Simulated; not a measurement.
# I2Tm2O2, a composed functional: a self-consistent calculation at fixed positions

Program: an electronic-structure code (development build), plane waves with its own PAW datasets. The cell matches entry 2310429 of the Crystallography Open Database, at 1.008 times its volume per atom.

## Input

Lengths are in Å, energies in eV and positions fractional. Keys for the starting density, mixing and convergence are left out.

```yaml
crystal:
  lattice:
    - [3.897997, 0.0, 0.0]
    - [0.0, 3.897997, 0.0]
    - [0.0, 0.0, 9.191932]
  atoms:
    - { symbol: I, position: [0.0, 0.5, 0.68], spin: 0.0 }
    - { symbol: I, position: [0.5, 0.0, 0.32], spin: 0.0 }
    - { symbol: Tm, position: [0.0, 0.5, 0.125], spin: 2.0 }
    - { symbol: Tm, position: [0.5, 0.0, 0.875], spin: -2.0 }
    - { symbol: O, position: [0.0, 0.0, 0.0], spin: 0.0 }
    - { symbol: O, position: [0.5, 0.5, 0.0], spin: 0.0 }
kpoints:
  mp_grid: { grid: [5, 5, 2], shift: [0, 0, 0] }
magnetization:
  spin_polarized: true
scf:
  occupations: { method: cold, width: 0.0738 }
hamiltonian:
  pseudopotentials: { kind: paw }
  xc: { exchange: pbe, correlation: pbe, exx: { coeff: 0.259 } }
basis:
  ecutwfc: 420
```

## Result

- Free energy: -41996.9106 eV per cell, -6999.4851 eV per atom (its zero depends on the PAW datasets)
- Energy extrapolated to zero smearing: -41996.9106 eV per cell
- Valence electrons: 92
- k-points at the start of the run: 12
- Spin: collinear
- Total spin moment of the cell: about 0.0 μB

Electrons near each atom are the smooth valence density's integral over a sphere (radii in Å: I 1.40, Tm 1.40, O 0.95). The spheres may overlap, only waves up to 11 Å⁻¹ are summed, and the values aren't ionic charges. The spin moments are the program's own, from other spheres that don't overlap.

| Atom | Electrons | Spin moment, μB |
|---|---|---|
| I 1 | 15.16 | 0.00 |
| I 2 | 15.16 | 0.00 |
| Tm 3 | 20.71 | 1.98 |
| Tm 4 | 20.71 | -1.98 |
| O 5 | 5.77 | 0.00 |
| O 6 | 5.77 | 0.00 |

Long-wave Fourier components of the smooth valence density, as its integral over the cell times exp(-iG·r), in electrons:

| h k l | d, Å | Re | Im |
|---|---|---|---|
| 0 0 1 | 9.192 | 28.8 | 0.00 |
| 0 0 2 | 4.596 | -5.98 | 0.00 |
| 0 1 1 | 3.589 | 0.00 | 2.94 |
| 0 1 -1 | 3.589 | 0.00 | -2.92 |
| 1 0 1 | 3.589 | 0.00 | -2.93 |
| 1 0 -1 | 3.589 | 0.00 | 2.93 |
| 0 0 3 | 3.064 | 6.90 | 0.00 |
| 0 1 2 | 2.973 | 0.00 | 46.4 |
| 0 1 -2 | 2.973 | 0.00 | -46.4 |
| 1 0 2 | 2.973 | 0.00 | -46.4 |
| 1 0 -2 | 2.973 | 0.00 | 46.4 |
| 1 1 0 | 2.756 | -39.5 | 0.00 |
| 1 -1 0 | 2.756 | -39.5 | 0.00 |
| 1 1 1 | 2.640 | -4.34 | 0.00 |

This state isn't known to be the ground state. An open f shell has many self-consistent states, and a run often ends in a higher one.
